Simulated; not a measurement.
# Cd4P6Si2, PBE: a self-consistent calculation at fixed positions

Program: an electronic-structure code (development build), plane waves with its own PAW datasets. The cell is a known structure type with other elements put in, then strained and with its atoms displaced. It was generated, and needn't be a real material.

## Input

Lengths are in Å, energies in eV and positions fractional. Keys for the starting density, mixing and convergence are left out.

```yaml
crystal:
  lattice:
    - [3.70364, 4.162445, 0.048408]
    - [3.809463, -4.256497, 0.033347]
    - [1.178022, -0.027971, -6.892663]
  atoms:
    - { symbol: Cd, position: [0.086332, 0.866692, 0.99802] }
    - { symbol: Cd, position: [0.849103, 0.125845, 0.488308] }
    - { symbol: Cd, position: [0.652735, 0.361915, 0.906681] }
    - { symbol: Cd, position: [0.379441, 0.640019, 0.411898] }
    - { symbol: P, position: [0.143177, 0.115854, 0.664329] }
    - { symbol: P, position: [0.080033, 0.159509, 0.16982] }
    - { symbol: P, position: [0.010635, 0.441504, 0.978168] }
    - { symbol: P, position: [0.473751, 0.057494, 0.482798] }
    - { symbol: P, position: [0.411758, 0.365521, 0.219086] }
    - { symbol: P, position: [0.350476, 0.396688, 0.73846] }
    - { symbol: Si, position: [0.621735, 0.864551, 0.934382] }
    - { symbol: Si, position: [0.855894, 0.624583, 0.392989] }
kpoints:
  mp_grid: { grid: [4, 3, 3], shift: [0.0, 0.0, 0.0] }
magnetization:
  spin_polarized: false
scf:
  occupations: { method: cold, width: 0.0882 }
  lower_state_search: "off"
hamiltonian:
  pseudopotentials: { kind: paw }
  xc: pbe
basis:
  ecutwfc: 420
```

## Result

- Free energy: -38812.5705 eV per cell, -3234.3809 eV per atom (its zero depends on the PAW datasets)
- Energy extrapolated to zero smearing: -38812.5690 eV per cell
- Valence electrons: 118
- k-points at the start of the run: 19
- Spin: not polarised

Electrons near each atom are the smooth valence density's integral over a sphere (radii in Å: Cd 1.40, P 1.39, Si 1.40). The spheres may overlap, only waves up to 11 Å⁻¹ are summed, and the values aren't ionic charges.

| Atom | Electrons |
|---|---|
| Cd 1 | 19.19 |
| Cd 2 | 19.49 |
| Cd 3 | 19.46 |
| Cd 4 | 19.16 |
| P 5 | 5.32 |
| P 6 | 5.32 |
| P 7 | 5.20 |
| P 8 | 5.07 |
| P 9 | 4.98 |
| P 10 | 5.17 |
| Si 11 | 2.90 |
| Si 12 | 2.91 |

Long-wave Fourier components of the smooth valence density, as its integral over the cell times exp(-iG·r), in electrons:

| h k l | d, Å | Re | Im |
|---|---|---|---|
| 0 0 1 | 6.905 | 0.50 | -1.20 |
| 0 1 0 | 5.633 | 0.77 | -8.55 |
| 1 0 0 | 5.500 | 2.37 | 1.05 |
| 0 1 1 | 4.652 | 7.70 | 2.30 |
| 1 0 1 | 4.564 | 0.34 | -0.39 |
| 1 -1 0 | 4.208 | 1.49 | 1.25 |
| 0 1 -1 | 4.125 | -15.7 | 2.54 |
| 1 0 -1 | 4.081 | 19.8 | -0.18 |
| 1 1 0 | 3.709 | 51.8 | 2.91 |
| 1 -1 -1 | 3.600 | -12.3 | -47.4 |
| 1 -1 1 | 3.587 | 18.2 | -49.9 |
| 1 1 1 | 3.506 | -0.67 | 0.72 |
| 0 0 2 | 3.453 | 40.3 | 27.5 |
| 0 1 2 | 3.119 | 10.3 | -11.6 |

This state isn't known to be the ground state.
